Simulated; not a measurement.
# Pd4C8Ce4, a composed functional: a self-consistent calculation at fixed positions

Program: an electronic-structure code (development build), plane waves with its own PAW datasets. The cell is a known structure type with other elements put in, at an estimated volume. It was generated, and needn't be a real material.

## Input

Lengths are in Å, energies in eV and positions fractional. Keys for the starting density, mixing and convergence are left out.

```yaml
crystal:
  lattice:
    - [3.938695, 0.0, 0.0]
    - [0.0, 3.938695, 0.0]
    - [0.0, 0.0, 15.315195]
  atoms:
    - { symbol: Pd, position: [0.148, 0.1533, 0.594] }
    - { symbol: Pd, position: [0.8467, 0.148, 0.344] }
    - { symbol: Pd, position: [0.852, 0.8467, 0.094] }
    - { symbol: Pd, position: [0.1533, 0.852, 0.844] }
    - { symbol: C, position: [0.145, 0.165, 0.4605] }
    - { symbol: C, position: [0.835, 0.145, 0.2105] }
    - { symbol: C, position: [0.855, 0.835, 0.9605] }
    - { symbol: C, position: [0.165, 0.855, 0.7105] }
    - { symbol: C, position: [0.15, 0.647, 0.637] }
    - { symbol: C, position: [0.353, 0.15, 0.387] }
    - { symbol: C, position: [0.85, 0.353, 0.137] }
    - { symbol: C, position: [0.647, 0.85, 0.887] }
    - { symbol: Ce, position: [0.3485, 0.3517, 0.0] }
    - { symbol: Ce, position: [0.6483, 0.3485, 0.75] }
    - { symbol: Ce, position: [0.6515, 0.6483, 0.5] }
    - { symbol: Ce, position: [0.3517, 0.6515, 0.25] }
kpoints:
  mp_grid: { grid: [5, 5, 2], shift: [0.0, 0.0, 0.5] }
magnetization:
  spin_polarized: false
scf:
  occupations: { method: fermi_dirac, width: 0.0516 }
  lower_state_search: "off"
hamiltonian:
  pseudopotentials: { kind: paw }
  xc: { exchange: { rpw86: 0.31, slater: 0.69 }, correlation: lda }
basis:
  ecutwfc: 420
```

## Result

- Free energy: -55606.9924 eV per cell, -3475.4370 eV per atom (its zero depends on the PAW datasets)
- Energy extrapolated to zero smearing: -55606.8222 eV per cell
- Valence electrons: 152
- k-points at the start of the run: 7
- Spin: not polarised

Electrons near each atom are the smooth valence density's integral over a sphere (radii in Å: Pd 1.40, C 1.06, Ce 1.40). The spheres may overlap, only waves up to 11 Å⁻¹ are summed, and the values aren't ionic charges.

| Atom | Electrons |
|---|---|
| Pd 1 | 17.84 |
| Pd 2 | 17.84 |
| Pd 3 | 17.84 |
| Pd 4 | 17.84 |
| C 5 | 4.17 |
| C 6 | 4.17 |
| C 7 | 4.17 |
| C 8 | 4.17 |
| C 9 | 4.16 |
| C 10 | 4.16 |
| C 11 | 4.16 |
| C 12 | 4.16 |
| Ce 13 | 9.33 |
| Ce 14 | 9.33 |
| Ce 15 | 9.33 |
| Ce 16 | 9.33 |

Long-wave Fourier components of the smooth valence density, as its integral over the cell times exp(-iG·r), in electrons:

| h k l | d, Å | Re | Im |
|---|---|---|---|
| 0 1 0 | 3.939 | 23.1 | 0.00 |
| 1 0 0 | 3.939 | 23.1 | 0.00 |
| 0 0 4 | 3.829 | -17.8 | -25.4 |
| 0 1 1 | 3.815 | -7.28 | 24.6 |
| 0 1 -1 | 3.815 | 7.28 | 24.6 |
| 1 0 1 | 3.815 | 24.6 | 7.28 |
| 1 0 -1 | 3.815 | -24.6 | 7.28 |
| 0 1 2 | 3.502 | -0.04 | 6.80 |
| 0 1 -2 | 3.502 | -0.04 | -6.80 |
| 1 0 2 | 3.502 | 0.04 | -6.80 |
| 1 0 -2 | 3.502 | 0.04 | 6.80 |
| 0 1 3 | 3.118 | 2.14 | -23.7 |
| 0 1 -3 | 3.118 | -2.14 | -23.7 |
| 1 0 3 | 3.118 | 23.7 | 2.14 |

This state isn't known to be the ground state.
